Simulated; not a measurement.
# EuSe, r2SCAN +U with spin-orbit coupling: a self-consistent calculation at fixed positions

Program: an electronic-structure code (development build), plane waves with its own PAW datasets. The cell is a known structure type with other elements put in, at an estimated volume. It was generated, and needn't be a real material.

## Input

Lengths are in Å, energies in eV and positions fractional. Keys for the starting density, mixing and convergence are left out.

```yaml
crystal:
  lattice:
    - [0.0, 3.12587391, 3.12587391]
    - [3.12587391, 0.0, 3.12587391]
    - [3.12587391, 3.12587391, 0.0]
  atoms:
    - { symbol: Eu, position: [0.0, 0.0, 0.0] }
    - { symbol: Se, position: [0.5, 0.5, 0.5] }
kpoints:
  mp_grid: { grid: [5, 5, 5], shift: [0.0, 0.0, 0.0] }
magnetization:
  noncollinear: true
  spin_orbit: true
scf:
  occupations: { method: fermi_dirac }
hamiltonian:
  pseudopotentials: { kind: paw_fr }
  xc: r2scan
  hubbard:
    projectors: all-electron-ortho-atomic
    sites: [{ species: Eu, l: f, u_eff: 5.08 }]
basis:
  ecutwfc: 500
```

## Result

- Free energy: -14232.9582 eV per cell, -7116.4791 eV per atom (its zero depends on the PAW datasets)
- Energy extrapolated to zero smearing: -14232.8962 eV per cell
- Valence electrons: 33
- k-points at the start of the run: 63 (the crystal's symmetry wasn't imposed)
- Spin: spinor wavefunctions, with every site's spin moment under 0.01 μB

Electrons near each atom are the smooth valence density's integral over a sphere (radii in Å: Eu 1.40, Se 1.40). The spheres may overlap, only waves up to 11 Å⁻¹ are summed, and the values aren't ionic charges.

| Atom | Electrons |
|---|---|
| Eu 1 | 14.61 |
| Se 2 | 15.09 |

Eigenvalues of the Hubbard occupation matrices (spin and orbital together):

- Eu 1 4f: 0.00 0.00 0.00 0.00 0.00 0.00 0.22 0.22 1.00 1.00 1.00 1.00 1.00 1.00

Long-wave Fourier components of the smooth valence density, as its integral over the cell times exp(-iG·r), in electrons:

| h k l | d, Å | Re | Im |
|---|---|---|---|
| 0 0 1 | 3.609 | -1.13 | 0.00 |
| 0 1 0 | 3.609 | -1.13 | 0.00 |
| 1 0 0 | 3.609 | -1.13 | 0.00 |
| 1 1 1 | 3.609 | -1.13 | 0.00 |
| 0 1 1 | 3.126 | 21.1 | 0.00 |
| 1 0 1 | 3.126 | 21.1 | 0.00 |
| 1 1 0 | 3.126 | 21.1 | 0.00 |
| 0 1 -1 | 2.210 | 15.4 | 0.00 |
| 1 0 -1 | 2.210 | 15.4 | 0.00 |
| 1 1 2 | 2.210 | 15.4 | 0.00 |
| 1 2 1 | 2.210 | 15.4 | 0.00 |
| 1 -1 0 | 2.210 | 15.4 | 0.00 |
| 2 1 1 | 2.210 | 15.4 | 0.00 |
| 0 1 2 | 1.885 | -1.86 | 0.00 |

A later search on this cell and these settings reached a lower state, so the state above isn't the ground state.
